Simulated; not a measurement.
# Ag4Na2, BLYP: a self-consistent calculation at fixed positions

Program: an electronic-structure code (development build), plane waves with its own PAW datasets. The cell is a slab in vacuum. It was generated, and needn't be a real material.

## Input

Lengths are in Å, energies in eV and positions fractional. Keys for the starting density, mixing and convergence are left out.

```yaml
crystal:
  lattice:
    - [5.73467, 0.0, 0.0]
    - [2.82336, -4.648515, 0.0]
    - [0.0, 0.0, 17.386088]
  atoms:
    - { symbol: Ag, position: [0.871052, 0.882889, 0.219879] }
    - { symbol: Ag, position: [0.713146, 0.70371, 0.076928] }
    - { symbol: Ag, position: [0.440545, 0.863601, 0.221741] }
    - { symbol: Ag, position: [0.893096, 0.41472, 0.218559] }
    - { symbol: Na, position: [0.018641, 0.062627, 0.046849] }
    - { symbol: Na, position: [0.440508, 0.366675, 0.114681] }
kpoints:
  mp_grid: { grid: [4, 4, 1], shift: [0.0, 0.5, 0.0] }
magnetization:
  spin_polarized: false
scf:
  occupations: { method: gaussian, width: 0.0222 }
  lower_state_search: "off"
hamiltonian:
  pseudopotentials: { kind: paw }
  xc: blyp
basis:
  ecutwfc: 420
```

## Result

- Free energy: -33400.7716 eV per cell, -5566.7953 eV per atom (its zero depends on the PAW datasets)
- Energy extrapolated to zero smearing: -33400.7716 eV per cell
- Valence electrons: 94
- k-points at the start of the run: 8
- Spin: not polarised

Electrons near each atom are the smooth valence density's integral over a sphere (radii in Å: Ag 1.40, Na 1.40). The spheres may overlap, only waves up to 11 Å⁻¹ are summed, and the values aren't ionic charges.

| Atom | Electrons |
|---|---|
| Ag 1 | 18.11 |
| Ag 2 | 18.02 |
| Ag 3 | 18.12 |
| Ag 4 | 18.15 |
| Na 5 | 8.21 |
| Na 6 | 8.24 |

Long-wave Fourier components of the smooth valence density, as its integral over the cell times exp(-iG·r), in electrons:

| h k l | d, Å | Re | Im |
|---|---|---|---|
| 0 0 1 | 17.386 | 42.2 | -72.4 |
| 0 0 2 | 8.693 | -31.8 | -47.8 |
| 0 0 3 | 5.795 | -24.4 | 13.0 |
| 1 0 0 | 4.901 | 5.42 | 27.9 |
| 1 1 0 | 4.860 | -15.3 | -18.7 |
| 1 0 1 | 4.718 | 21.0 | 9.78 |
| 1 0 -1 | 4.718 | -19.9 | 18.2 |
| 1 1 1 | 4.681 | -19.6 | 5.17 |
| 1 1 -1 | 4.681 | 7.88 | -20.9 |
| 0 1 0 | 4.649 | 5.83 | 21.3 |
| 0 1 1 | 4.491 | 16.8 | 4.00 |
| 0 1 -1 | 4.491 | -16.4 | 13.8 |
| 0 0 4 | 4.346 | 23.8 | 8.37 |
| 1 0 2 | 4.269 | 10.7 | -4.31 |

This state isn't known to be the ground state.
